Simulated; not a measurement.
# Lu4In4Pd4, PBE: a self-consistent calculation at fixed positions

Program: an electronic-structure code (development build), plane waves with its own PAW datasets. The cell is a known structure type with other elements put in, at an estimated volume. It was generated, and needn't be a real material.

## Input

Lengths are in Å, energies in eV and positions fractional. Keys for the starting density, mixing and convergence are left out.

```yaml
crystal:
  lattice:
    - [7.055392, 0.0, 0.0]
    - [0.0, 4.222401, 0.0]
    - [0.0, 0.0, 8.669251]
  atoms:
    - { symbol: Lu, position: [0.03837, 0.25, 0.82488] }
    - { symbol: Lu, position: [0.46163, 0.75, 0.32488] }
    - { symbol: Lu, position: [0.53837, 0.25, 0.67512] }
    - { symbol: Lu, position: [0.96163, 0.75, 0.17512] }
    - { symbol: In, position: [0.14215, 0.25, 0.44103] }
    - { symbol: In, position: [0.35785, 0.75, 0.94103] }
    - { symbol: In, position: [0.64215, 0.25, 0.05897] }
    - { symbol: In, position: [0.85785, 0.75, 0.55897] }
    - { symbol: Pd, position: [0.74589, 0.25, 0.36541] }
    - { symbol: Pd, position: [0.75411, 0.75, 0.86541] }
    - { symbol: Pd, position: [0.24589, 0.25, 0.13459] }
    - { symbol: Pd, position: [0.25411, 0.75, 0.63459] }
kpoints:
  mp_grid: { grid: [3, 4, 2], shift: [0.0, 0.5, 0.5] }
magnetization:
  spin_polarized: false
scf:
  occupations: { method: fermi_dirac, width: 0.0216 }
  lower_state_search: "off"
hamiltonian:
  pseudopotentials: { kind: paw }
  xc: pbe
basis:
  ecutwfc: 420
```

## Result

- Free energy: -109221.3078 eV per cell, -9101.7757 eV per atom (its zero depends on the PAW datasets)
- Energy extrapolated to zero smearing: -109221.3004 eV per cell
- Valence electrons: 224
- k-points at the start of the run: 4
- Spin: not polarised

Electrons near each atom are the smooth valence density's integral over a sphere (radii in Å: Lu 1.40, In 1.40, Pd 1.40). The spheres may overlap, only waves up to 11 Å⁻¹ are summed, and the values aren't ionic charges.

| Atom | Electrons |
|---|---|
| Lu 1 | 22.79 |
| Lu 2 | 22.79 |
| Lu 3 | 22.79 |
| Lu 4 | 22.79 |
| In 5 | 11.60 |
| In 6 | 11.60 |
| In 7 | 11.60 |
| In 8 | 11.60 |
| Pd 9 | 17.38 |
| Pd 10 | 17.38 |
| Pd 11 | 17.38 |
| Pd 12 | 17.38 |

Long-wave Fourier components of the smooth valence density, as the integral over the cell of the density times exp(-iG·r), in electrons:

| h k l | d, Å | Re | Im |
|---|---|---|---|
| 1 0 1 | 5.472 | 14.2 | 0.00 |
| 1 0 -1 | 5.472 | 14.2 | 0.00 |
| 0 0 2 | 4.335 | -26.1 | 0.00 |
| 0 1 1 | 3.796 | 14.8 | 0.00 |
| 0 1 -1 | 3.796 | -14.8 | 0.00 |
| 1 0 2 | 3.693 | -19.9 | 0.00 |
| 1 0 -2 | 3.693 | 19.9 | 0.00 |
| 2 0 0 | 3.528 | 6.43 | 0.00 |
| 1 1 1 | 3.343 | -17.3 | 0.00 |
| 1 1 -1 | 3.343 | -17.3 | 0.00 |
| 1 -1 1 | 3.343 | 17.3 | 0.00 |
| 1 -1 -1 | 3.343 | 17.3 | 0.00 |
| 2 0 1 | 3.268 | 16.2 | 0.00 |
| 2 0 -1 | 3.268 | -16.2 | 0.00 |

This state isn't known to be the ground state.
